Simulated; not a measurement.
# Mg2Na2N6B2, PBE: a self-consistent calculation at fixed positions

Program: an electronic-structure code (development build), plane waves with its own PAW datasets. The cell is disordered. It was generated, and needn't be a real material.

## Input

Lengths are in Å, energies in eV and positions fractional. Keys for the starting density, mixing and convergence are left out.

```yaml
crystal:
  lattice:
    - [5.282669, 0.461777, 0.273387]
    - [0.063377, 5.163438, -0.149273]
    - [-1.098707, 0.557801, 5.111302]
  atoms:
    - { symbol: Mg, position: [0.139139, 0.182394, 0.005817] }
    - { symbol: Mg, position: [0.539593, 0.875005, 0.880034] }
    - { symbol: Na, position: [0.370886, 0.746618, 0.365825] }
    - { symbol: Na, position: [0.660407, 0.23902, 0.255527] }
    - { symbol: "N", position: [0.045923, 0.15682, 0.575062] }
    - { symbol: "N", position: [0.114006, 0.708296, 0.951027] }
    - { symbol: "N", position: [0.840699, 0.529267, 0.962677] }
    - { symbol: "N", position: [0.047195, 0.447327, 0.363409] }
    - { symbol: "N", position: [0.760541, 0.187178, 0.723428] }
    - { symbol: "N", position: [0.866921, 0.783149, 0.24635] }
    - { symbol: B, position: [0.801304, 0.530718, 0.599531] }
    - { symbol: B, position: [0.357138, 0.475255, 0.780051] }
kpoints:
  mp_grid: { grid: [4, 4, 4], shift: [0.5, 0.5, 0.5] }
magnetization:
  spin_polarized: false
scf:
  occupations: { method: fermi_dirac }
  lower_state_search: "off"
hamiltonian:
  pseudopotentials: { kind: paw }
  xc: pbe
basis:
  ecutwfc: 420
```

## Result

- Free energy: -9417.7274 eV per cell, -784.8106 eV per atom (its zero depends on the PAW datasets)
- Energy extrapolated to zero smearing: -9417.6262 eV per cell
- Valence electrons: 74
- k-points at the start of the run: 32
- Spin: not polarised

Electrons near each atom are the smooth valence density's integral over a sphere (radii in Å: Mg 1.40, Na 1.40, N 1.02, B 1.15). The spheres may overlap, only waves up to 11 Å⁻¹ are summed, and the values aren't ionic charges.

| Atom | Electrons |
|---|---|
| Mg 1 | 9.16 |
| Mg 2 | 9.07 |
| Na 3 | 8.52 |
| Na 4 | 8.53 |
| N 5 | 4.50 |
| N 6 | 4.50 |
| N 7 | 4.59 |
| N 8 | 4.53 |
| N 9 | 4.60 |
| N 10 | 4.40 |
| B 11 | 2.42 |
| B 12 | 2.26 |

Long-wave Fourier components of the smooth valence density, as its integral over the cell times exp(-iG·r), in electrons:

| h k l | d, Å | Re | Im |
|---|---|---|---|
| 1 0 0 | 5.219 | 4.05 | 2.73 |
| 0 0 1 | 5.178 | 8.99 | -3.65 |
| 0 1 0 | 5.120 | 1.08 | -1.40 |
| 1 0 -1 | 4.004 | 1.59 | -0.35 |
| 1 1 0 | 3.875 | -0.86 | -10.2 |
| 0 1 1 | 3.819 | 4.75 | 4.39 |
| 0 1 -1 | 3.485 | 3.16 | -3.56 |
| 1 -1 0 | 3.468 | -11.4 | 8.55 |
| 1 0 1 | 3.417 | 1.28 | -1.41 |
| 1 1 -1 | 3.176 | -15.8 | 2.97 |
| 1 -1 -1 | 3.133 | 9.13 | -7.76 |
| 1 1 1 | 3.034 | -5.54 | -6.86 |
| 1 -1 1 | 2.683 | -0.74 | 0.65 |
| 2 0 0 | 2.609 | 1.14 | -8.10 |

This state isn't known to be the ground state.
